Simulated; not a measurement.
# Pt8Na4, a composed functional: a self-consistent calculation at fixed positions

Program: an electronic-structure code (development build), plane waves with its own PAW datasets. The cell is strained, with displaced atoms. It was generated, and needn't be a real material.

## Input

Lengths are in Å, energies in eV and positions fractional. Keys for the starting density, mixing and convergence are left out.

```yaml
crystal:
  lattice:
    - [-3.843277, 7.542422, 3.845557]
    - [3.809824, -0.007773, 3.827651]
    - [3.793597, 3.742144, 0.008454]
  atoms:
    - { symbol: Pt, position: [0.252554, 0.741688, 0.492416] }
    - { symbol: Pt, position: [0.738688, 0.257325, 0.5017] }
    - { symbol: Pt, position: [0.998104, 0.501143, 0.500903] }
    - { symbol: Pt, position: [0.495745, 0.984202, 0.494536] }
    - { symbol: Pt, position: [0.24847, 0.750058, 0.001095] }
    - { symbol: Pt, position: [0.752192, 0.248273, 0.003693] }
    - { symbol: Pt, position: [0.247984, 0.239828, 0.491724] }
    - { symbol: Pt, position: [0.750363, 0.742878, 0.498973] }
    - { symbol: Na, position: [0.06368, 0.199285, 0.124416] }
    - { symbol: Na, position: [0.561548, 0.687553, 0.129957] }
    - { symbol: Na, position: [0.429658, 0.324454, 0.872954] }
    - { symbol: Na, position: [0.935096, 0.820295, 0.87288] }
kpoints:
  mp_grid: { grid: [2, 4, 4], shift: [0.5, 0.5, 0.5] }
magnetization:
  spin_polarized: false
scf:
  occupations: { method: gaussian, width: 0.0204 }
  lower_state_search: "off"
hamiltonian:
  pseudopotentials: { kind: paw }
  xc: { exchange: r2scan, correlation: pbe }
basis:
  ecutwfc: 500
```

## Result

- Free energy: -106237.9163 eV per cell, -8853.1597 eV per atom (its zero depends on the PAW datasets)
- Energy extrapolated to zero smearing: -106237.9155 eV per cell
- Valence electrons: 180
- k-points at the start of the run: 16
- Spin: not polarised

Electrons near each atom are the smooth valence density's integral over a sphere (radii in Å: Pt 1.40, Na 1.40). The spheres may overlap, only waves up to 11 Å⁻¹ are summed, and the values aren't ionic charges.

| Atom | Electrons |
|---|---|
| Pt 1 | 17.07 |
| Pt 2 | 17.03 |
| Pt 3 | 17.03 |
| Pt 4 | 17.04 |
| Pt 5 | 17.06 |
| Pt 6 | 17.05 |
| Pt 7 | 17.05 |
| Pt 8 | 17.06 |
| Na 9 | 8.33 |
| Na 10 | 8.34 |
| Na 11 | 8.35 |
| Na 12 | 8.33 |

Long-wave Fourier components of the smooth valence density, as its integral over the cell times exp(-iG·r), in electrons:

| h k l | d, Å | Re | Im |
|---|---|---|---|
| 1 0 0 | 8.812 | -0.74 | -0.66 |
| 0 1 0 | 4.605 | -1.76 | 1.43 |
| 0 1 1 | 4.582 | 0.91 | -2.05 |
| 1 0 1 | 4.530 | 0.48 | 0.74 |
| 2 0 0 | 4.406 | -35.5 | 0.02 |
| 1 -1 0 | 4.392 | -34.1 | 0.34 |
| 1 1 1 | 4.380 | 34.2 | 3.78 |
| 0 0 1 | 4.367 | -34.9 | -2.17 |
| 1 1 0 | 3.828 | 0.01 | -2.36 |
| 1 -1 -1 | 3.810 | 0.23 | 0.97 |
| 2 0 1 | 3.759 | -1.41 | 2.00 |
| 1 0 -1 | 3.494 | 2.30 | -0.84 |
| 2 -1 0 | 3.486 | 2.43 | -1.12 |
| 2 1 1 | 3.484 | 2.19 | -1.35 |

This state isn't known to be the ground state.
